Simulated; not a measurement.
# NdH2, r2SCAN +U: a self-consistent calculation at fixed positions

Program: an electronic-structure code (development build), plane waves with its own PAW datasets. The cell is a known structure type with other elements put in, then strained and with its atoms displaced. It was generated, and needn't be a real material.

## Input

Lengths are in Å, energies in eV and positions fractional. Keys for the starting density, mixing and convergence are left out.

```yaml
crystal:
  lattice:
    - [0.003901, 2.608514, 2.666615]
    - [2.711325, -0.027803, 2.69832]
    - [2.6665, 2.595393, 0.017022]
  atoms:
    - { symbol: Nd, position: [0.997346, 0.070266, 0.901937] }
    - { symbol: H, position: [0.295449, 0.249663, 0.259972] }
    - { symbol: H, position: [0.789214, 0.761425, 0.689497] }
kpoints:
  mp_grid: { grid: [6, 6, 6], shift: [0.5, 0.0, 0.5] }
magnetization:
  spin_polarized: false
scf:
  occupations: { method: cold, width: 0.0977 }
hamiltonian:
  pseudopotentials: { kind: paw }
  xc: r2scan
  hubbard:
    projectors: all-electron-ortho-atomic
    sites: [{ species: Nd, l: f, u_eff: 2.92 }]
basis:
  ecutwfc: 500
```

## Result

- Free energy: -7374.6119 eV per cell, -2458.2040 eV per atom (its zero depends on the PAW datasets)
- Energy extrapolated to zero smearing: -7374.6127 eV per cell
- Valence electrons: 16
- k-points at the start of the run: 108
- Spin: not polarised

Electrons near each atom are the smooth valence density's integral over a sphere (radii in Å: Nd 1.40, H 0.66). The spheres may overlap, only waves up to 11 Å⁻¹ are summed, and the values aren't ionic charges.

| Atom | Electrons |
|---|---|
| Nd 1 | 11.60 |
| H 2 | 0.74 |
| H 3 | 0.72 |

Eigenvalues of the Hubbard occupation matrices (for one spin):

- Nd 1 4f: 0.00 0.00 0.01 0.01 0.03 0.66 0.99

Long-wave Fourier components of the smooth valence density, as its integral over the cell times exp(-iG·r), in electrons:

| h k l | d, Å | Re | Im |
|---|---|---|---|
| 0 1 0 | 3.110 | 6.24 | -2.90 |
| 1 1 1 | 3.066 | 6.93 | 1.21 |
| 1 0 0 | 3.061 | 6.67 | 0.09 |
| 0 0 1 | 3.041 | 5.09 | 3.76 |
| 0 1 1 | 2.686 | 4.20 | 0.81 |
| 1 1 0 | 2.674 | 3.76 | -1.89 |
| 1 0 1 | 2.616 | 3.01 | 3.39 |
| 1 2 1 | 1.912 | 3.67 | -0.87 |
| 1 -1 0 | 1.889 | 3.41 | 1.01 |
| 1 0 -1 | 1.878 | 3.03 | -1.88 |
| 0 1 -1 | 1.875 | 2.20 | -2.49 |
| 2 1 1 | 1.865 | 3.45 | 0.20 |
| 1 1 2 | 1.860 | 2.64 | 1.88 |
| 0 2 1 | 1.631 | 1.72 | -0.43 |

This state isn't known to be the ground state.
